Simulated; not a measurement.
# Bi2CF5, r2SCAN: a self-consistent calculation at fixed positions

Program: an electronic-structure code (development build), plane waves with its own PAW datasets. The cell is a known structure type with other elements put in, at an estimated volume. It was generated, and needn't be a real material.

## Input

Lengths are in Å, energies in eV and positions fractional. Keys for the starting density, mixing and convergence are left out.

```yaml
crystal:
  lattice:
    - [0.0, 4.046414, 0.0]
    - [4.049557, 0.0, 0.0]
    - [2.024779, 2.023207, -7.163997]
  atoms:
    - { symbol: Bi, position: [0.0, 0.0, 0.0] }
    - { symbol: Bi, position: [0.68433, 0.68433, 0.63134] }
    - { symbol: C, position: [0.338, 0.338, 0.324] }
    - { symbol: F, position: [0.604, 0.104, 0.792] }
    - { symbol: F, position: [0.102, 0.602, 0.796] }
    - { symbol: F, position: [0.591, 0.305, 0.39] }
    - { symbol: F, position: [0.019, 0.305, 0.39] }
    - { symbol: F, position: [0.443, 0.443, 0.114] }
kpoints:
  mp_grid: { grid: [5, 5, 3], shift: [0.5, 0.5, 0.5] }
magnetization:
  spin_polarized: false
scf:
  occupations: { method: fermi_dirac }
  lower_state_search: "off"
hamiltonian:
  pseudopotentials: { kind: paw }
  xc: r2scan
basis:
  ecutwfc: 500
```

## Result

- Free energy: -29110.0605 eV per cell, -3638.7576 eV per atom (its zero depends on the PAW datasets)
- Energy extrapolated to zero smearing: -29109.9924 eV per cell
- Valence electrons: 69
- k-points at the start of the run: 38
- Spin: not polarised

Electrons near each atom are the smooth valence density's integral over a sphere (radii in Å: Bi 1.40, C 1.06, F 0.96). The spheres may overlap, only waves up to 11 Å⁻¹ are summed, and the values aren't ionic charges.

| Atom | Electrons |
|---|---|
| Bi 1 | 12.63 |
| Bi 2 | 12.67 |
| C 3 | 5.78 |
| F 4 | 6.73 |
| F 5 | 6.73 |
| F 6 | 7.03 |
| F 7 | 7.03 |
| F 8 | 6.74 |

Long-wave Fourier components of the smooth valence density, as its integral over the cell times exp(-iG·r), in electrons:

| h k l | d, Å | Re | Im |
|---|---|---|---|
| 0 0 1 | 7.164 | 1.15 | 6.44 |
| 0 1 0 | 3.897 | -5.01 | -6.31 |
| 0 1 1 | 3.897 | -5.01 | 6.31 |
| 1 0 0 | 3.894 | -0.14 | 7.17 |
| 1 0 1 | 3.894 | -0.14 | -7.17 |
| 0 0 2 | 3.582 | -0.01 | 4.49 |
| 0 1 -1 | 3.089 | 24.2 | -2.10 |
| 0 1 2 | 3.089 | 24.2 | 2.10 |
| 1 0 2 | 3.087 | 13.3 | 9.00 |
| 1 0 -1 | 3.087 | 13.3 | -9.00 |
| 1 1 1 | 2.862 | 9.08 | 0.00 |
| 1 -1 0 | 2.862 | 9.08 | 0.00 |
| 1 1 0 | 2.658 | 4.15 | 8.17 |
| 1 -1 1 | 2.658 | 4.15 | -8.17 |

This state isn't known to be the ground state.
